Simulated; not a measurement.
# Pt2Tl4, PBE: a self-consistent calculation at fixed positions

Program: an electronic-structure code (development build), plane waves with its own PAW datasets. The cell matches entry 1524516 of the Crystallography Open Database, at 0.986 times its volume per atom.

## Input

Lengths are in Å, energies in eV and positions fractional. Keys for the starting density, mixing and convergence are left out.

```yaml
crystal:
  lattice:
    - [0.0, 0.0, 5.538189]
    - [3.394567, -3.394567, 2.769095]
    - [3.394567, 3.394567, -2.769095]
  atoms:
    - { symbol: Pt, position: [0.25, 0.0, 0.0] }
    - { symbol: Pt, position: [0.75, 0.0, 0.0] }
    - { symbol: Tl, position: [0.6608, 0.5, 0.8216] }
    - { symbol: Tl, position: [0.1608, 0.1784, 0.5] }
    - { symbol: Tl, position: [0.3392, 0.5, 0.1784] }
    - { symbol: Tl, position: [0.8392, 0.8216, 0.5] }
kpoints:
  mp_grid: { grid: [4, 4, 4], shift: [0.0, 0.5, 0.5] }
magnetization:
  spin_polarized: false
scf:
  occupations: { method: fermi_dirac }
  lower_state_search: "off"
hamiltonian:
  pseudopotentials: { kind: paw }
  xc: pbe
basis:
  ecutwfc: 420
```

## Result

- Free energy: -70822.7868 eV per cell, -11803.7978 eV per atom (its zero depends on the PAW datasets)
- Energy extrapolated to zero smearing: -70822.7594 eV per cell
- Valence electrons: 88
- k-points at the start of the run: 11
- Spin: not polarised

Electrons near each atom are the smooth valence density's integral over a sphere (radii in Å: Pt 1.40, Tl 1.40). The spheres may overlap, only waves up to 11 Å⁻¹ are summed, and the values aren't ionic charges.

| Atom | Electrons |
|---|---|
| Pt 1 | 17.01 |
| Pt 2 | 17.01 |
| Tl 3 | 11.35 |
| Tl 4 | 11.35 |
| Tl 5 | 11.35 |
| Tl 6 | 11.35 |

Long-wave Fourier components of the smooth valence density, as its integral over the cell times exp(-iG·r), in electrons:

| h k l | d, Å | Re | Im |
|---|---|---|---|
| 0 0 1 | 4.801 | 18.1 | 0.00 |
| 0 1 0 | 4.801 | 18.1 | 0.00 |
| 0 1 1 | 3.395 | 10.6 | 0.00 |
| 0 1 -1 | 3.395 | 10.6 | 0.00 |
| 2 1 -1 | 2.769 | 5.06 | 0.00 |
| 1 0 -2 | 2.662 | 18.3 | 0.00 |
| 1 0 1 | 2.662 | -18.3 | 0.00 |
| 1 1 1 | 2.662 | 18.3 | 0.00 |
| 1 1 -2 | 2.662 | -18.3 | 0.00 |
| 1 2 0 | 2.662 | -18.3 | 0.00 |
| 1 -1 -1 | 2.662 | -18.3 | 0.00 |
| 1 2 -1 | 2.662 | 18.3 | 0.00 |
| 1 -1 0 | 2.662 | 18.3 | 0.00 |
| 0 0 2 | 2.400 | 20.6 | 0.00 |

This state isn't known to be the ground state.
